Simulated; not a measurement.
# Ga10Mn4, r2SCAN: a self-consistent calculation at fixed positions

Program: an electronic-structure code (development build), plane waves with its own PAW datasets. The cell is strained, with displaced atoms. It was generated, and needn't be a real material.

## Input

Lengths are in Å, energies in eV and positions fractional. Keys for the starting density, mixing and convergence are left out.

```yaml
crystal:
  lattice:
    - [8.781027, -0.089179, 0.086856]
    - [-0.089179, 8.93939, 0.093859]
    - [0.026564, 0.028705, 2.580518]
  atoms:
    - { symbol: Ga, position: [0.49675, 0.016721, 0.952013] }
    - { symbol: Ga, position: [0.011166, 0.484023, 0.963451] }
    - { symbol: Ga, position: [0.201488, 0.053987, 0.046725] }
    - { symbol: Ga, position: [0.918302, 0.185465, 0.012861] }
    - { symbol: Ga, position: [0.802603, 0.953738, 0.000219] }
    - { symbol: Ga, position: [0.048316, 0.804443, 0.965351] }
    - { symbol: Ga, position: [0.704509, 0.450788, 0.946925] }
    - { symbol: Ga, position: [0.438345, 0.296934, 0.055471] }
    - { symbol: Ga, position: [0.285033, 0.549313, 0.021742] }
    - { symbol: Ga, position: [0.548373, 0.695224, 0.984278] }
    - { symbol: Mn, position: [0.679167, 0.190644, 0.489501] }
    - { symbol: Mn, position: [0.815997, 0.666582, 0.433582] }
    - { symbol: Mn, position: [0.325362, 0.823627, 0.482965] }
    - { symbol: Mn, position: [0.186808, 0.310758, 0.494768] }
kpoints:
  mp_grid: { grid: [2, 2, 7], shift: [0.5, 0.0, 0.0] }
magnetization:
  spin_polarized: false
scf:
  occupations: { method: fermi_dirac }
  lower_state_search: "off"
hamiltonian:
  pseudopotentials: { kind: paw }
  xc: r2scan
basis:
  ecutwfc: 500
```

## Result

- Free energy: -53515.9957 eV per cell, -3822.5711 eV per atom (its zero depends on the PAW datasets)
- Energy extrapolated to zero smearing: -53515.7876 eV per cell
- Valence electrons: 190
- k-points at the start of the run: 14
- Spin: not polarised

Electrons near each atom are the smooth valence density's integral over a sphere (radii in Å: Ga 1.40, Mn 1.40). The spheres may overlap, only waves up to 11 Å⁻¹ are summed, and the values aren't ionic charges.

| Atom | Electrons |
|---|---|
| Ga 1 | 12.37 |
| Ga 2 | 12.33 |
| Ga 3 | 12.29 |
| Ga 4 | 12.40 |
| Ga 5 | 12.31 |
| Ga 6 | 12.23 |
| Ga 7 | 12.37 |
| Ga 8 | 12.34 |
| Ga 9 | 12.30 |
| Ga 10 | 12.24 |
| Mn 11 | 14.90 |
| Mn 12 | 14.68 |
| Mn 13 | 14.65 |
| Mn 14 | 14.82 |

Long-wave Fourier components of the smooth valence density, as its integral over the cell times exp(-iG·r), in electrons:

| h k l | d, Å | Re | Im |
|---|---|---|---|
| 0 1 0 | 8.936 | 0.31 | -4.42 |
| 1 0 0 | 8.778 | -0.56 | 0.07 |
| 1 -1 0 | 6.327 | -6.47 | -1.44 |
| 1 1 0 | 6.199 | -4.84 | 0.52 |
| 0 2 0 | 4.468 | -9.14 | -3.52 |
| 2 0 0 | 4.389 | -16.2 | 3.33 |
| 1 -2 0 | 4.015 | -15.9 | -2.35 |
| 2 -1 0 | 3.972 | 16.7 | 0.84 |
| 1 2 0 | 3.950 | 24.0 | 2.70 |
| 2 1 0 | 3.908 | -11.1 | 8.35 |
| 2 -2 0 | 3.164 | -10.8 | -3.22 |
| 2 2 0 | 3.100 | -9.29 | 0.52 |
| 0 3 0 | 2.979 | -1.50 | 0.28 |
| 3 0 0 | 2.926 | -4.93 | -0.27 |

This state isn't known to be the ground state.
